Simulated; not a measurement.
# Ca4Ga4Pt4, r2SCAN: a self-consistent calculation at fixed positions

Program: an electronic-structure code (development build), plane waves with its own PAW datasets. The cell is disordered. It was generated, and needn't be a real material.

## Input

Lengths are in Å, energies in eV and positions fractional. Keys for the starting density, mixing and convergence are left out.

```yaml
crystal:
  lattice:
    - [7.313734, 0.687694, -1.219936]
    - [0.30782, 4.659143, 0.553326]
    - [1.268515, 0.493455, 7.60692]
  atoms:
    - { symbol: Ca, position: [0.580842, 0.768373, 0.148021] }
    - { symbol: Ca, position: [0.83403, 0.257979, 0.004748] }
    - { symbol: Ca, position: [0.563257, 0.693672, 0.721803] }
    - { symbol: Ca, position: [0.150346, 0.707691, 0.961077] }
    - { symbol: Ga, position: [0.689232, 0.351298, 0.464037] }
    - { symbol: Ga, position: [0.177061, 0.835406, 0.307791] }
    - { symbol: Ga, position: [0.877559, 0.989226, 0.70088] }
    - { symbol: Ga, position: [0.847816, 0.86856, 0.397495] }
    - { symbol: Pt, position: [0.037997, 0.459948, 0.659393] }
    - { symbol: Pt, position: [0.343516, 0.302858, 0.466877] }
    - { symbol: Pt, position: [0.007422, 0.376718, 0.321338] }
    - { symbol: Pt, position: [0.351246, 0.20465, 0.832469] }
kpoints:
  mp_grid: { grid: [3, 4, 3], shift: [0.5, 0.0, 0.5] }
magnetization:
  spin_polarized: false
scf:
  occupations: { method: fermi_dirac }
  lower_state_search: "off"
hamiltonian:
  pseudopotentials: { kind: paw }
  xc: r2scan
basis:
  ecutwfc: 500
```

## Result

- Free energy: -72599.0743 eV per cell, -6049.9229 eV per atom (its zero depends on the PAW datasets)
- Energy extrapolated to zero smearing: -72598.9929 eV per cell
- Valence electrons: 164
- k-points at the start of the run: 19
- Spin: not polarised

Electrons near each atom are the smooth valence density's integral over a sphere (radii in Å: Ca 1.40, Ga 1.40, Pt 1.40). The spheres may overlap, only waves up to 11 Å⁻¹ are summed, and the values aren't ionic charges.

| Atom | Electrons |
|---|---|
| Ca 1 | 8.44 |
| Ca 2 | 8.52 |
| Ca 3 | 8.48 |
| Ca 4 | 8.52 |
| Ga 5 | 12.21 |
| Ga 6 | 12.01 |
| Ga 7 | 12.22 |
| Ga 8 | 12.30 |
| Pt 9 | 17.03 |
| Pt 10 | 16.92 |
| Pt 11 | 17.11 |
| Pt 12 | 16.93 |

Long-wave Fourier components of the smooth valence density, as the integral over the cell of the density times exp(-iG·r), in electrons:

| h k l | d, Å | Re | Im |
|---|---|---|---|
| 0 0 1 | 7.586 | -32.5 | 3.77 |
| 1 0 0 | 7.375 | 23.8 | -4.94 |
| 1 0 -1 | 5.343 | -13.6 | 2.25 |
| 1 0 1 | 5.234 | -7.32 | -13.5 |
| 0 1 0 | 4.572 | -11.4 | -17.8 |
| 0 1 1 | 4.295 | 23.0 | 14.2 |
| 1 1 0 | 4.151 | -14.0 | 10.1 |
| 1 1 1 | 3.918 | -4.71 | -24.0 |
| 0 0 2 | 3.793 | -8.13 | 24.2 |
| 2 0 0 | 3.688 | 1.81 | 11.1 |
| 1 -1 0 | 3.666 | 2.07 | 4.10 |
| 0 1 -1 | 3.622 | 0.61 | 11.5 |
| 1 -1 -1 | 3.535 | -9.51 | -8.30 |
| 1 1 -1 | 3.416 | 16.2 | -0.73 |

This state isn't known to be the ground state.
